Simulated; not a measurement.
# S4Na8, PBE: a self-consistent calculation at fixed positions

Program: an electronic-structure code (development build), plane waves with its own PAW datasets. The cell is strained, with displaced atoms. It was generated, and needn't be a real material.

## Input

Lengths are in Å, energies in eV and positions fractional. Keys for the starting density, mixing and convergence are left out.

```yaml
crystal:
  lattice:
    - [-3.287257, 6.427751, 3.246322]
    - [3.243644, -3.393335, 6.807951]
    - [3.250556, 3.23647, -0.081889]
  atoms:
    - { symbol: S, position: [0.997731, 0.014134, 0.009316] }
    - { symbol: S, position: [0.984596, 0.501633, 0.517272] }
    - { symbol: S, position: [0.477654, 0.753048, 0.76567] }
    - { symbol: S, position: [0.503672, 0.243925, 0.278699] }
    - { symbol: Na, position: [0.117285, 0.194531, 0.459929] }
    - { symbol: Na, position: [0.115513, 0.666749, 0.968998] }
    - { symbol: Na, position: [0.61848, 0.930731, 0.214368] }
    - { symbol: Na, position: [0.619787, 0.436235, 0.705399] }
    - { symbol: Na, position: [0.376988, 0.565483, 0.312814] }
    - { symbol: Na, position: [0.374986, 0.048543, 0.832203] }
    - { symbol: Na, position: [0.894023, 0.323813, 0.05599] }
    - { symbol: Na, position: [0.862614, 0.816664, 0.568073] }
kpoints:
  mp_grid: { grid: [3, 3, 4], shift: [0.0, 0.5, 0.5] }
magnetization:
  spin_polarized: false
scf:
  occupations: { method: fermi_dirac }
  lower_state_search: "off"
hamiltonian:
  pseudopotentials: { kind: paw }
  xc: pbe
basis:
  ecutwfc: 420
```

## Result

- Free energy: -15512.2698 eV per cell, -1292.6891 eV per atom (its zero depends on the PAW datasets)
- Energy extrapolated to zero smearing: -15512.2698 eV per cell
- Valence electrons: 96
- k-points at the start of the run: 18
- Spin: not polarised

Electrons near each atom are the smooth valence density's integral over a sphere (radii in Å: S 1.32, Na 1.40). The spheres may overlap, only waves up to 11 Å⁻¹ are summed, and the values aren't ionic charges.

| Atom | Electrons |
|---|---|
| S 1 | 5.29 |
| S 2 | 5.33 |
| S 3 | 5.32 |
| S 4 | 5.28 |
| Na 5 | 8.30 |
| Na 6 | 8.32 |
| Na 7 | 8.30 |
| Na 8 | 8.30 |
| Na 9 | 8.29 |
| Na 10 | 8.32 |
| Na 11 | 8.33 |
| Na 12 | 8.27 |

Long-wave Fourier components of the smooth valence density, as its integral over the cell times exp(-iG·r), in electrons:

| h k l | d, Å | Re | Im |
|---|---|---|---|
| 0 1 0 | 8.164 | -1.13 | 0.16 |
| 1 0 0 | 7.524 | 0.33 | -0.05 |
| 1 -1 0 | 6.025 | -1.72 | 2.64 |
| 1 1 0 | 5.144 | -2.34 | -2.08 |
| 0 0 1 | 4.415 | 0.36 | -0.12 |
| 1 0 1 | 4.357 | 0.76 | -1.81 |
| 0 2 0 | 4.082 | 2.18 | 0.59 |
| 1 -1 1 | 3.967 | -1.55 | 0.00 |
| 0 1 1 | 3.912 | -0.03 | 0.24 |
| 0 1 -1 | 3.855 | 10.7 | 0.98 |
| 1 -2 0 | 3.851 | 16.1 | 1.48 |
| 2 0 0 | 3.762 | 18.3 | 1.55 |
| 1 1 1 | 3.731 | 15.6 | -1.13 |
| 2 -1 0 | 3.641 | 1.19 | 3.39 |

This state isn't known to be the ground state.
